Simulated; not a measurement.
# K2In2Te4, BLYP: a self-consistent calculation at fixed positions

Program: an electronic-structure code (development build), plane waves with its own PAW datasets. The cell is strained, with displaced atoms. It was generated, and needn't be a real material.

## Input

Lengths are in Å, energies in eV and positions fractional. Keys for the starting density, mixing and convergence are left out.

```yaml
crystal:
  lattice:
    - [-4.189637, 4.318681, 3.610237]
    - [4.314279, -4.374458, 3.822387]
    - [4.210551, 4.395372, -3.675824]
  atoms:
    - { symbol: K, position: [0.222204, 0.273739, 0.98106] }
    - { symbol: K, position: [0.735464, 0.762141, 0.955019] }
    - { symbol: In, position: [0.661259, 0.201268, 0.47438] }
    - { symbol: In, position: [0.293851, 0.766861, 0.548395] }
    - { symbol: Te, position: [0.12508, 0.283055, 0.47258] }
    - { symbol: Te, position: [0.252542, 0.764049, 0.098416] }
    - { symbol: Te, position: [0.778497, 0.652171, 0.403345] }
    - { symbol: Te, position: [0.732289, 0.193244, 0.849822] }
kpoints:
  mp_grid: { grid: [3, 3, 3], shift: [0.0, 0.0, 0.5] }
magnetization:
  spin_polarized: false
scf:
  occupations: { method: fermi_dirac, width: 0.0533 }
  lower_state_search: "off"
hamiltonian:
  pseudopotentials: { kind: paw }
  xc: blyp
basis:
  ecutwfc: 420
```

## Result

- Free energy: -42307.6053 eV per cell, -5288.4507 eV per atom (its zero depends on the PAW datasets)
- Energy extrapolated to zero smearing: -42307.6043 eV per cell
- Valence electrons: 108
- k-points at the start of the run: 14
- Spin: not polarised

Electrons near each atom are the smooth valence density's integral over a sphere (radii in Å: K 1.40, In 1.40, Te 1.40). The spheres may overlap, only waves up to 11 Å⁻¹ are summed, and the values aren't ionic charges.

| Atom | Electrons |
|---|---|
| K 1 | 7.88 |
| K 2 | 7.84 |
| In 3 | 11.41 |
| In 4 | 11.34 |
| Te 5 | 14.11 |
| Te 6 | 14.13 |
| Te 7 | 14.07 |
| Te 8 | 14.22 |

Long-wave Fourier components of the smooth valence density, as the integral over the cell of the density times exp(-iG·r), in electrons:

| h k l | d, Å | Re | Im |
|---|---|---|---|
| 0 0 1 | 6.108 | -12.5 | -2.69 |
| 1 -1 0 | 6.076 | -17.0 | 6.82 |
| 0 1 0 | 5.696 | -0.88 | -0.84 |
| 0 1 -1 | 5.696 | -8.03 | -0.67 |
| 1 0 0 | 5.611 | 2.25 | 2.50 |
| 1 0 -1 | 5.508 | 5.84 | 0.12 |
| 1 -1 1 | 4.357 | -7.38 | -5.30 |
| 1 -1 -1 | 4.261 | 7.73 | 9.17 |
| 1 1 -1 | 3.714 | 13.7 | -0.01 |
| 1 -2 1 | 3.474 | 22.0 | 5.14 |
| 1 -2 0 | 3.449 | -29.1 | 3.40 |
| 1 0 1 | 3.447 | -10.1 | -6.31 |
| 0 1 1 | 3.442 | 18.9 | 11.9 |
| 0 1 -2 | 3.441 | -22.7 | 1.96 |

This state isn't known to be the ground state.
